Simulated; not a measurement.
# Cr2S2O8, r2SCAN: a self-consistent calculation at fixed positions

Program: an electronic-structure code (development build), plane waves with its own PAW datasets. The cell is a known structure type with other elements put in, at an estimated volume. It was generated, and needn't be a real material.

## Input

Lengths are in Å, energies in eV and positions fractional. Keys for the starting density, mixing and convergence are left out.

```yaml
crystal:
  lattice:
    - [2.54613313, 3.8781608, 0.0]
    - [2.54613313, -3.8781608, 0.0]
    - [0.0, 0.0, -6.3933401]
  atoms:
    - { symbol: Cr, position: [0.0, 0.0, 0.0] }
    - { symbol: Cr, position: [0.0, 0.0, 0.5] }
    - { symbol: S, position: [0.37, 0.63, 0.75] }
    - { symbol: S, position: [0.63, 0.37, 0.25] }
    - { symbol: O, position: [0.25, 0.75, 0.94] }
    - { symbol: O, position: [0.75, 0.25, 0.44] }
    - { symbol: O, position: [0.75, 0.25, 0.06] }
    - { symbol: O, position: [0.25, 0.75, 0.56] }
    - { symbol: O, position: [0.72, 0.78, 0.75] }
    - { symbol: O, position: [0.28, 0.22, 0.25] }
    - { symbol: O, position: [0.78, 0.72, 0.25] }
    - { symbol: O, position: [0.22, 0.28, 0.75] }
kpoints:
  mp_grid: { grid: [4, 4, 3], shift: [0.5, 0.5, 0.0] }
magnetization:
  spin_polarized: false
scf:
  occupations: { method: fermi_dirac, width: 0.0639 }
  lower_state_search: "off"
hamiltonian:
  pseudopotentials: { kind: paw }
  xc: r2scan
basis:
  ecutwfc: 500
```

## Result

- Free energy: -13117.8912 eV per cell, -1093.1576 eV per atom (its zero depends on the PAW datasets)
- Energy extrapolated to zero smearing: -13117.7882 eV per cell
- Valence electrons: 88
- k-points at the start of the run: 12
- Spin: not polarised

Electrons near each atom are the smooth valence density's integral over a sphere (radii in Å: Cr 1.40, S 1.32, O 0.95). The spheres may overlap, only waves up to 11 Å⁻¹ are summed, and the values aren't ionic charges.

| Atom | Electrons |
|---|---|
| Cr 1 | 13.78 |
| Cr 2 | 13.78 |
| S 3 | 9.50 |
| S 4 | 9.50 |
| O 5 | 5.93 |
| O 6 | 5.93 |
| O 7 | 5.93 |
| O 8 | 5.93 |
| O 9 | 6.00 |
| O 10 | 6.00 |
| O 11 | 6.00 |
| O 12 | 6.00 |

Long-wave Fourier components of the smooth valence density, as its integral over the cell times exp(-iG·r), in electrons:

| h k l | d, Å | Re | Im |
|---|---|---|---|
| 0 1 0 | 4.257 | 17.5 | 0.00 |
| 1 0 0 | 4.257 | 17.5 | 0.00 |
| 1 -1 0 | 3.878 | 19.2 | 0.00 |
| 0 1 1 | 3.543 | -11.3 | 0.00 |
| 0 1 -1 | 3.543 | 11.3 | 0.00 |
| 1 0 1 | 3.543 | 11.3 | 0.00 |
| 1 0 -1 | 3.543 | -11.3 | 0.00 |
| 1 -1 1 | 3.316 | -12.0 | 0.00 |
| 1 -1 -1 | 3.316 | 12.0 | 0.00 |
| 0 0 2 | 3.197 | 9.59 | 0.00 |
| 0 1 2 | 2.556 | 18.9 | 0.00 |
| 0 1 -2 | 2.556 | 18.9 | 0.00 |
| 1 0 2 | 2.556 | 18.9 | 0.00 |
| 1 0 -2 | 2.556 | 18.9 | 0.00 |

This state isn't known to be the ground state.
